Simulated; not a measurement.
# Hf2AuTl, PBEsol: a self-consistent calculation at fixed positions

Program: an electronic-structure code (development build), plane waves with its own PAW datasets. The cell is a known structure type with other elements put in, then strained and with its atoms displaced. It was generated, and needn't be a real material.

## Input

Lengths are in Å, energies in eV and positions fractional. Keys for the starting density, mixing and convergence are left out.

```yaml
crystal:
  lattice:
    - [0.000471, 3.562465, 3.545227]
    - [3.550084, -0.046903, 3.5926]
    - [3.502701, 3.562456, 0.000479]
  atoms:
    - { symbol: Hf, position: [0.242259, 0.238688, 0.239543] }
    - { symbol: Au, position: [0.765635, 0.730223, 0.710227] }
    - { symbol: Hf, position: [0.554561, 0.394956, 0.562948] }
    - { symbol: Tl, position: [0.999205, 0.018529, 0.006815] }
kpoints:
  mp_grid: { grid: [5, 4, 5], shift: [0.5, 0.0, 0.5] }
magnetization:
  spin_polarized: false
scf:
  occupations: { method: fermi_dirac }
  lower_state_search: "off"
hamiltonian:
  pseudopotentials: { kind: paw }
  xc: pbesol
basis:
  ecutwfc: 420
```

## Result

- Free energy: -55497.2768 eV per cell, -13874.3192 eV per atom (its zero depends on the PAW datasets)
- Energy extrapolated to zero smearing: -55497.2000 eV per cell
- Valence electrons: 84
- k-points at the start of the run: 51
- Spin: not polarised

Electrons near each atom are the smooth valence density's integral over a sphere (radii in Å: Hf 1.40, Au 1.40, Tl 1.40). The spheres may overlap, only waves up to 11 Å⁻¹ are summed, and the values aren't ionic charges.

| Atom | Electrons |
|---|---|
| Hf 1 | 24.01 |
| Au 2 | 17.81 |
| Hf 3 | 24.01 |
| Tl 4 | 11.42 |

Long-wave Fourier components of the smooth valence density, as its integral over the cell times exp(-iG·r), in electrons:

| h k l | d, Å | Re | Im |
|---|---|---|---|
| 0 1 0 | 4.165 | -7.57 | -19.9 |
| 1 1 1 | 4.093 | -11.4 | 6.44 |
| 1 0 0 | 4.092 | -7.81 | 0.92 |
| 0 0 1 | 4.091 | -12.1 | 1.15 |
| 1 0 1 | 3.585 | -10.0 | -17.6 |
| 1 1 0 | 3.568 | -6.09 | 2.46 |
| 0 1 1 | 3.526 | -4.86 | -3.73 |
| 0 1 -1 | 2.546 | 38.4 | 11.8 |
| 1 -1 0 | 2.530 | 38.7 | -14.7 |
| 1 2 1 | 2.525 | 42.0 | 14.7 |
| 2 1 1 | 2.513 | 43.6 | -1.79 |
| 1 1 2 | 2.498 | 41.7 | 0.63 |
| 1 0 -1 | 2.491 | 44.4 | -2.49 |
| 1 -1 1 | 2.176 | 2.48 | 8.14 |

This state isn't known to be the ground state.
